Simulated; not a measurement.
# FCsSe2, r2SCAN: a self-consistent calculation at fixed positions

Program: an electronic-structure code (development build), plane waves with its own PAW datasets. The cell is a known structure type with other elements put in, at an estimated volume. It was generated, and needn't be a real material.

## Input

Lengths are in Å, energies in eV and positions fractional. Keys for the starting density, mixing and convergence are left out.

```yaml
crystal:
  lattice:
    - [2.01979, 3.498372, 0.0]
    - [-2.01979, 3.498372, 0.0]
    - [0.0, -2.332248, 7.358404]
  atoms:
    - { symbol: F, position: [0.5, 0.5, 0.5] }
    - { symbol: Cs, position: [0.0, 0.0, 0.0] }
    - { symbol: Se, position: [0.2656, 0.2656, 0.7968] }
    - { symbol: Se, position: [0.7344, 0.7344, 0.2032] }
kpoints:
  mp_grid: { grid: [5, 5, 3], shift: [0.5, 0.5, 0.5] }
magnetization:
  spin_polarized: false
scf:
  occupations: { method: fermi_dirac }
  lower_state_search: "off"
hamiltonian:
  pseudopotentials: { kind: paw }
  xc: r2scan
basis:
  ecutwfc: 500
```

## Result

- Free energy: -17444.9219 eV per cell, -4361.2305 eV per atom (its zero depends on the PAW datasets)
- Energy extrapolated to zero smearing: -17444.8337 eV per cell
- Valence electrons: 48
- k-points at the start of the run: 24
- Spin: not polarised

Electrons near each atom are the smooth valence density's integral over a sphere (radii in Å: F 0.96, Cs 1.40, Se 1.40). The spheres may overlap, only waves up to 11 Å⁻¹ are summed, and the values aren't ionic charges.

| Atom | Electrons |
|---|---|
| F 1 | 6.51 |
| Cs 2 | 6.90 |
| Se 3 | 14.83 |
| Se 4 | 14.83 |

Long-wave Fourier components of the smooth valence density, as its integral over the cell times exp(-iG·r), in electrons:

| h k l | d, Å | Re | Im |
|---|---|---|---|
| 0 0 1 | 7.358 | 8.90 | 0.00 |
| 0 0 2 | 3.679 | -9.77 | 0.00 |
| 0 1 0 | 3.455 | -4.49 | 0.00 |
| 1 0 0 | 3.455 | -4.49 | 0.00 |
| 1 1 -1 | 3.455 | -4.48 | 0.00 |
| 0 1 -1 | 3.335 | -13.3 | 0.00 |
| 1 0 -1 | 3.335 | -13.3 | 0.00 |
| 1 1 0 | 3.335 | -13.3 | 0.00 |
| 0 1 1 | 2.955 | 28.0 | 0.00 |
| 1 0 1 | 2.955 | 28.0 | 0.00 |
| 1 1 -2 | 2.955 | 28.0 | 0.00 |
| 0 1 -2 | 2.742 | -12.6 | 0.00 |
| 1 0 -2 | 2.742 | -12.6 | 0.00 |
| 1 1 1 | 2.742 | -12.6 | 0.00 |

This state isn't known to be the ground state.
